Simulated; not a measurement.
# Au6Eu2P2, PBE: a self-consistent calculation at fixed positions

Program: an electronic-structure code (development build), plane waves with its own PAW datasets. The cell is a known structure type with other elements put in, at an estimated volume. It was generated, and needn't be a real material.

## Input

Lengths are in Å, energies in eV and positions fractional. Keys for the starting density, mixing and convergence are left out.

```yaml
crystal:
  lattice:
    - [5.93649, 0.0, 0.0]
    - [0.0, 5.93649, 0.0]
    - [0.0, 0.0, 5.602015]
  atoms:
    - { symbol: Au, position: [0.0, 0.5, 0.1451] }
    - { symbol: Au, position: [0.5, 0.0, 0.8549] }
    - { symbol: Au, position: [0.25, 0.25, 0.5] }
    - { symbol: Au, position: [0.25, 0.75, 0.5] }
    - { symbol: Au, position: [0.75, 0.75, 0.5] }
    - { symbol: Au, position: [0.75, 0.25, 0.5] }
    - { symbol: Eu, position: [0.0, 0.0, 0.0] }
    - { symbol: Eu, position: [0.5, 0.5, 0.0] }
    - { symbol: P, position: [0.0, 0.5, 0.7211] }
    - { symbol: P, position: [0.5, 0.0, 0.2789] }
kpoints:
  mp_grid: { grid: [3, 3, 3], shift: [0.5, 0.5, 0.5] }
magnetization:
  spin_polarized: false
scf:
  occupations: { method: fermi_dirac }
  lower_state_search: "off"
hamiltonian:
  pseudopotentials: { kind: paw }
  xc: pbe
basis:
  ecutwfc: 420
```

## Result

- Free energy: -97931.8717 eV per cell, -9793.1872 eV per atom (its zero depends on the PAW datasets)
- Energy extrapolated to zero smearing: -97930.9644 eV per cell
- Valence electrons: 158
- k-points at the start of the run: 6
- Spin: not polarised

Electrons near each atom are the smooth valence density's integral over a sphere (radii in Å: Au 1.40, Eu 1.40, P 1.39). The spheres may overlap, only waves up to 11 Å⁻¹ are summed, and the values aren't ionic charges.

| Atom | Electrons |
|---|---|
| Au 1 | 18.01 |
| Au 2 | 18.01 |
| Au 3 | 17.97 |
| Au 4 | 17.97 |
| Au 5 | 17.97 |
| Au 6 | 17.97 |
| Eu 7 | 14.71 |
| Eu 8 | 14.71 |
| P 9 | 4.99 |
| P 10 | 4.99 |

Long-wave Fourier components of the smooth valence density, as its integral over the cell times exp(-iG·r), in electrons:

| h k l | d, Å | Re | Im |
|---|---|---|---|
| 0 0 1 | 5.602 | -18.8 | 0.00 |
| 1 1 0 | 4.198 | -10.7 | 0.00 |
| 1 -1 0 | 4.198 | -10.7 | 0.00 |
| 0 1 1 | 4.074 | 0.00 | 17.3 |
| 0 1 -1 | 4.074 | 0.00 | -17.3 |
| 1 0 1 | 4.074 | 0.00 | -17.3 |
| 1 0 -1 | 4.074 | 0.00 | 17.3 |
| 1 1 1 | 3.359 | 6.07 | 0.00 |
| 1 1 -1 | 3.359 | 6.07 | 0.00 |
| 1 -1 1 | 3.359 | 6.07 | 0.00 |
| 1 -1 -1 | 3.359 | 6.07 | 0.00 |
| 0 2 0 | 2.968 | -0.87 | 0.00 |
| 2 0 0 | 2.968 | -0.87 | 0.00 |
| 0 0 2 | 2.801 | 53.7 | 0.00 |

This state isn't known to be the ground state.
